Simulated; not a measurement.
# Fe6Pr2, PBE: a self-consistent calculation at fixed positions

Program: an electronic-structure code (development build), plane waves with its own PAW datasets. The cell is a known structure type with other elements put in, at an estimated volume. It was generated, and needn't be a real material.

## Input

Lengths are in Å, energies in eV and positions fractional. Keys for the starting density, mixing and convergence are left out.

```yaml
crystal:
  lattice:
    - [0.0, 6.9808394, 6.9808394]
    - [3.4904197, 0.0, 3.4904197]
    - [3.4904197, 3.4904197, 0.0]
  atoms:
    - { symbol: Fe, position: [0.25, 0.5, 0.5], spin: 4.0 }
    - { symbol: Fe, position: [0.75, 0.5, 0.5], spin: 4.0 }
    - { symbol: Pr, position: [0.0, 0.0, 0.0], spin: 2.0 }
    - { symbol: Pr, position: [0.5, 0.0, 0.0], spin: 2.0 }
    - { symbol: Fe, position: [0.125, 0.25, 0.25], spin: 4.0 }
    - { symbol: Fe, position: [0.625, 0.25, 0.25], spin: 4.0 }
    - { symbol: Fe, position: [0.375, 0.75, 0.75], spin: 4.0 }
    - { symbol: Fe, position: [0.875, 0.75, 0.75], spin: 4.0 }
kpoints:
  mp_grid: { grid: [3, 5, 5], shift: [0.0, 0.0, 0.0] }
magnetization:
  spin_polarized: true
scf:
  occupations: { method: methfessel_paxton, width: 0.0271 }
hamiltonian:
  pseudopotentials: { kind: paw }
  xc: pbe
basis:
  ecutwfc: 420
```

## Result

- Free energy: -40746.8478 eV per cell, -5093.3560 eV per atom (its zero depends on the PAW datasets)
- Energy extrapolated to zero smearing: -40746.8479 eV per cell
- Valence electrons: 122
- k-points at the start of the run: 38 (the crystal's symmetry wasn't imposed)
- Spin: collinear
- Total spin moment of the cell: about 12.0 μB

Electrons near each atom are the smooth valence density's integral over a sphere (radii in Å: Fe 1.40, Pr 1.40). The spheres may overlap, only waves up to 11 Å⁻¹ are summed, and the values aren't ionic charges. The spin moments are the program's own, from other spheres that don't overlap.

| Atom | Electrons | Spin moment, μB |
|---|---|---|
| Fe 1 | 14.97 | 3.15 |
| Fe 2 | 14.97 | 3.15 |
| Pr 3 | 10.46 | -2.23 |
| Pr 4 | 10.46 | -2.23 |
| Fe 5 | 15.12 | 2.86 |
| Fe 6 | 15.12 | 2.87 |
| Fe 7 | 15.12 | 2.87 |
| Fe 8 | 15.12 | 2.86 |

Long-wave Fourier components of the smooth valence density, as its integral over the cell times exp(-iG·r), in electrons:

| h k l | d, Å | Re | Im |
|---|---|---|---|
| 0 0 1 | 4.030 | -10.4 | 0.00 |
| 0 1 0 | 4.030 | -10.4 | 0.00 |
| 2 0 0 | 4.030 | -10.4 | 0.00 |
| 2 1 1 | 4.030 | -10.4 | 0.00 |
| 0 1 1 | 3.490 | -11.1 | 0.00 |
| 2 0 1 | 3.490 | -11.1 | 0.00 |
| 2 1 0 | 3.490 | -11.1 | 0.00 |
| 2 2 1 | 2.468 | 68.0 | 0.00 |
| 4 1 1 | 2.468 | 68.0 | 0.00 |
| 0 1 -1 | 2.468 | 68.0 | 0.00 |
| 2 0 -1 | 2.468 | 68.0 | 0.00 |
| 2 1 2 | 2.468 | 68.0 | 0.00 |
| 2 -1 0 | 2.468 | 68.0 | 0.00 |
| 1 2 0 | 2.129 | -0.03 | 0.00 |

This state isn't known to be the ground state. An open f shell has many self-consistent states, and a run often ends in a higher one.
